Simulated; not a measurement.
# Ba2Ir2In8, a composed functional: a self-consistent calculation at fixed positions

Program: an electronic-structure code (development build), plane waves with its own PAW datasets. The cell is disordered. It was generated, and needn't be a real material.

## Input

Lengths are in Å, energies in eV and positions fractional. Keys for the starting density, mixing and convergence are left out.

```yaml
crystal:
  lattice:
    - [6.842784, 0.578833, 0.102524]
    - [-0.652113, 6.262202, 0.186238]
    - [-0.87837, 0.887301, 7.79006]
  atoms:
    - { symbol: Ba, position: [0.997097, 0.703762, 0.619309] }
    - { symbol: Ba, position: [0.939116, 0.312006, 0.302972] }
    - { symbol: Ir, position: [0.674924, 0.094597, 0.608298] }
    - { symbol: Ir, position: [0.43791, 0.628549, 0.491621] }
    - { symbol: In, position: [0.473196, 0.518513, 0.142584] }
    - { symbol: In, position: [0.708683, 0.850954, 0.267631] }
    - { symbol: In, position: [0.383544, 0.101632, 0.324245] }
    - { symbol: In, position: [0.155137, 0.34332, 0.946799] }
    - { symbol: In, position: [0.575173, 0.3968, 0.823296] }
    - { symbol: In, position: [0.71092, 0.798022, 0.918344] }
    - { symbol: In, position: [0.310782, 0.055099, 0.75288] }
    - { symbol: In, position: [0.144676, 0.785849, 0.176196] }
kpoints:
  mp_grid: { grid: [3, 3, 3], shift: [0.5, 0.5, 0.0] }
magnetization:
  spin_polarized: false
scf:
  occupations: { method: fermi_dirac }
  lower_state_search: "off"
hamiltonian:
  pseudopotentials: { kind: paw }
  xc: { exchange: b88, correlation: vwn5 }
basis:
  ecutwfc: 420
```

## Result

- Free energy: -81594.0112 eV per cell, -6799.5009 eV per atom (its zero depends on the PAW datasets)
- Energy extrapolated to zero smearing: -81593.8668 eV per cell
- Valence electrons: 158
- k-points at the start of the run: 14
- Spin: not polarised

Electrons near each atom are the smooth valence density's integral over a sphere (radii in Å: Ba 1.40, Ir 1.40, In 1.40). The spheres may overlap, only waves up to 11 Å⁻¹ are summed, and the values aren't ionic charges.

| Atom | Electrons |
|---|---|
| Ba 1 | 7.46 |
| Ba 2 | 7.46 |
| Ir 3 | 15.79 |
| Ir 4 | 15.71 |
| In 5 | 11.65 |
| In 6 | 11.63 |
| In 7 | 11.55 |
| In 8 | 11.55 |
| In 9 | 11.55 |
| In 10 | 11.55 |
| In 11 | 11.51 |
| In 12 | 11.50 |

Long-wave Fourier components of the smooth valence density, as its integral over the cell times exp(-iG·r), in electrons:

| h k l | d, Å | Re | Im |
|---|---|---|---|
| 0 0 1 | 7.769 | -3.70 | -3.10 |
| 1 0 0 | 6.842 | -32.7 | -0.44 |
| 0 1 0 | 6.225 | 2.89 | 8.09 |
| 1 0 -1 | 5.365 | 18.5 | -1.26 |
| 0 1 1 | 5.263 | 2.13 | 1.41 |
| 1 0 1 | 4.931 | 3.05 | -9.54 |
| 1 -1 0 | 4.618 | 11.4 | 6.14 |
| 1 1 0 | 4.591 | -4.82 | 9.98 |
| 0 1 -1 | 4.534 | -28.2 | -4.79 |
| 1 -1 -1 | 4.303 | 11.7 | -1.62 |
| 1 1 1 | 4.051 | -14.4 | -7.74 |
| 0 0 2 | 3.885 | -13.5 | 1.56 |
| 1 1 -1 | 3.861 | -5.39 | 0.59 |
| 1 -1 1 | 3.703 | 29.5 | -5.86 |

This state isn't known to be the ground state.
